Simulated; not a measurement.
# Se8Np6, PBE: a self-consistent calculation at fixed positions

Program: an electronic-structure code (development build), plane waves with its own PAW datasets. The cell is a known structure type with other elements put in, at an estimated volume. It was generated, and needn't be a real material.

## Input

Lengths are in Å, energies in eV and positions fractional. Keys for the starting density, mixing and convergence are left out.

```yaml
crystal:
  lattice:
    - [-4.450556, 4.450556, 4.450556]
    - [4.450556, -4.450556, 4.450556]
    - [4.450556, 4.450556, -4.450556]
  atoms:
    - { symbol: Se, position: [0.166, 0.166, 0.166] }
    - { symbol: Se, position: [0.834, 0.5, 0.0] }
    - { symbol: Se, position: [0.5, 0.0, 0.334] }
    - { symbol: Se, position: [0.0, 0.834, 0.5] }
    - { symbol: Se, position: [0.334, 0.5, 0.0] }
    - { symbol: Se, position: [0.666, 0.666, 0.666] }
    - { symbol: Se, position: [0.0, 0.334, 0.5] }
    - { symbol: Se, position: [0.5, 0.0, 0.834] }
    - { symbol: Np, position: [0.25, 0.625, 0.375] }
    - { symbol: Np, position: [0.375, 0.25, 0.625] }
    - { symbol: Np, position: [0.75, 0.875, 0.125] }
    - { symbol: Np, position: [0.125, 0.75, 0.875] }
    - { symbol: Np, position: [0.625, 0.375, 0.25] }
    - { symbol: Np, position: [0.875, 0.125, 0.75] }
kpoints:
  mp_grid: { grid: [3, 3, 3], shift: [0.5, 0.5, 0.5] }
magnetization:
  spin_polarized: false
scf:
  occupations: { method: fermi_dirac }
  lower_state_search: "off"
hamiltonian:
  pseudopotentials: { kind: paw }
  xc: pbe
basis:
  ecutwfc: 420
```

## Result

- Free energy: -131149.1436 eV per cell, -9367.7960 eV per atom (its zero depends on the PAW datasets)
- Energy extrapolated to zero smearing: -131147.7435 eV per cell
- Valence electrons: 218
- k-points at the start of the run: 4
- Spin: not polarised

Electrons near each atom are the smooth valence density's integral over a sphere (radii in Å: Se 1.40, Np 1.40). The spheres may overlap, only waves up to 11 Å⁻¹ are summed, and the values aren't ionic charges.

| Atom | Electrons |
|---|---|
| Se 1 | 15.10 |
| Se 2 | 15.10 |
| Se 3 | 15.10 |
| Se 4 | 15.10 |
| Se 5 | 15.10 |
| Se 6 | 15.10 |
| Se 7 | 15.10 |
| Se 8 | 15.10 |
| Np 9 | 11.99 |
| Np 10 | 11.99 |
| Np 11 | 11.99 |
| Np 12 | 11.99 |
| Np 13 | 11.99 |
| Np 14 | 11.99 |

Long-wave Fourier components of the smooth valence density, as the integral over the cell of the density times exp(-iG·r), in electrons:

| h k l | d, Å | Re | Im |
|---|---|---|---|
| 0 1 1 | 3.634 | -19.8 | 2.10 |
| 0 1 -2 | 3.634 | -19.8 | 2.10 |
| 0 2 -1 | 3.634 | 19.8 | 2.10 |
| 1 0 1 | 3.634 | -19.8 | 2.10 |
| 1 0 -2 | 3.634 | 19.8 | -2.10 |
| 1 1 0 | 3.634 | -19.8 | 2.10 |
| 1 1 -2 | 3.634 | 19.8 | -2.10 |
| 1 -2 0 | 3.634 | -19.8 | 2.10 |
| 1 -2 1 | 3.634 | 19.8 | -2.10 |
| 2 0 -1 | 3.634 | -19.8 | -2.10 |
| 2 -1 0 | 3.634 | 19.8 | 2.10 |
| 2 -1 -1 | 3.634 | 19.8 | 2.10 |
| 0 0 2 | 3.147 | 8.93 | 0.00 |
| 0 2 0 | 3.147 | 8.93 | 0.00 |

This state isn't known to be the ground state.
